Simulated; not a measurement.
# Pd4Pb2Sm4, r2SCAN: a self-consistent calculation at fixed positions

Program: an electronic-structure code (development build), plane waves with its own PAW datasets. The cell is a known structure type with other elements put in, at an estimated volume. It was generated, and needn't be a real material.

## Input

Lengths are in Å, energies in eV and positions fractional. Keys for the starting density, mixing and convergence are left out.

```yaml
crystal:
  lattice:
    - [7.853827, 0.0, 0.0]
    - [0.0, 7.853827, 0.0]
    - [0.0, 0.0, 3.885576]
  atoms:
    - { symbol: Pd, position: [0.3767, 0.8767, 0.0] }
    - { symbol: Pd, position: [0.1233, 0.3767, 0.0] }
    - { symbol: Pd, position: [0.6233, 0.1233, 0.0] }
    - { symbol: Pd, position: [0.8767, 0.6233, 0.0] }
    - { symbol: Pb, position: [0.0, 0.0, 0.0] }
    - { symbol: Pb, position: [0.5, 0.5, 0.0] }
    - { symbol: Sm, position: [0.1778, 0.6778, 0.5] }
    - { symbol: Sm, position: [0.3222, 0.1778, 0.5] }
    - { symbol: Sm, position: [0.8222, 0.3222, 0.5] }
    - { symbol: Sm, position: [0.6778, 0.8222, 0.5] }
kpoints:
  mp_grid: { grid: [3, 3, 5], shift: [0.0, 0.0, 0.0] }
magnetization:
  spin_polarized: false
scf:
  occupations: { method: fermi_dirac, width: 0.0207 }
  lower_state_search: standard
hamiltonian:
  pseudopotentials: { kind: paw }
  xc: r2scan
basis:
  ecutwfc: 500
```

## Result

- Free energy: -84805.1928 eV per cell, -8480.5193 eV per atom (its zero depends on the PAW datasets)
- Energy extrapolated to zero smearing: -84805.1786 eV per cell
- Valence electrons: 164
- k-points at the start of the run: 23 (the crystal's symmetry wasn't imposed)
- Spin: not polarised

Electrons near each atom are the smooth valence density's integral over a sphere (radii in Å: Pd 1.40, Pb 1.40, Sm 1.40). The spheres may overlap, only waves up to 11 Å⁻¹ are summed, and the values aren't ionic charges.

| Atom | Electrons |
|---|---|
| Pd 1 | 17.37 |
| Pd 2 | 17.37 |
| Pd 3 | 17.37 |
| Pd 4 | 17.37 |
| Pb 5 | 12.10 |
| Pb 6 | 12.10 |
| Sm 7 | 13.71 |
| Sm 8 | 13.71 |
| Sm 9 | 13.71 |
| Sm 10 | 13.71 |

Long-wave Fourier components of the smooth valence density, as its integral over the cell times exp(-iG·r), in electrons:

| h k l | d, Å | Re | Im |
|---|---|---|---|
| 1 1 0 | 5.553 | -19.3 | 0.00 |
| 1 -1 0 | 5.553 | -19.3 | 0.00 |
| 0 2 0 | 3.927 | -6.35 | 0.00 |
| 2 0 0 | 3.927 | -6.36 | 0.00 |
| 0 0 1 | 3.886 | 31.6 | 0.00 |
| 1 2 0 | 3.512 | 8.37 | 0.00 |
| 1 -2 0 | 3.512 | -8.36 | 0.00 |
| 2 1 0 | 3.512 | -8.36 | 0.00 |
| 2 -1 0 | 3.512 | 8.36 | 0.00 |
| 1 1 1 | 3.184 | -2.05 | 0.00 |
| 1 1 -1 | 3.184 | -2.04 | 0.00 |
| 1 -1 1 | 3.184 | -2.05 | 0.00 |
| 1 -1 -1 | 3.184 | -2.04 | 0.00 |
| 2 2 0 | 2.777 | 26.0 | 0.00 |

This state isn't known to be the ground state.
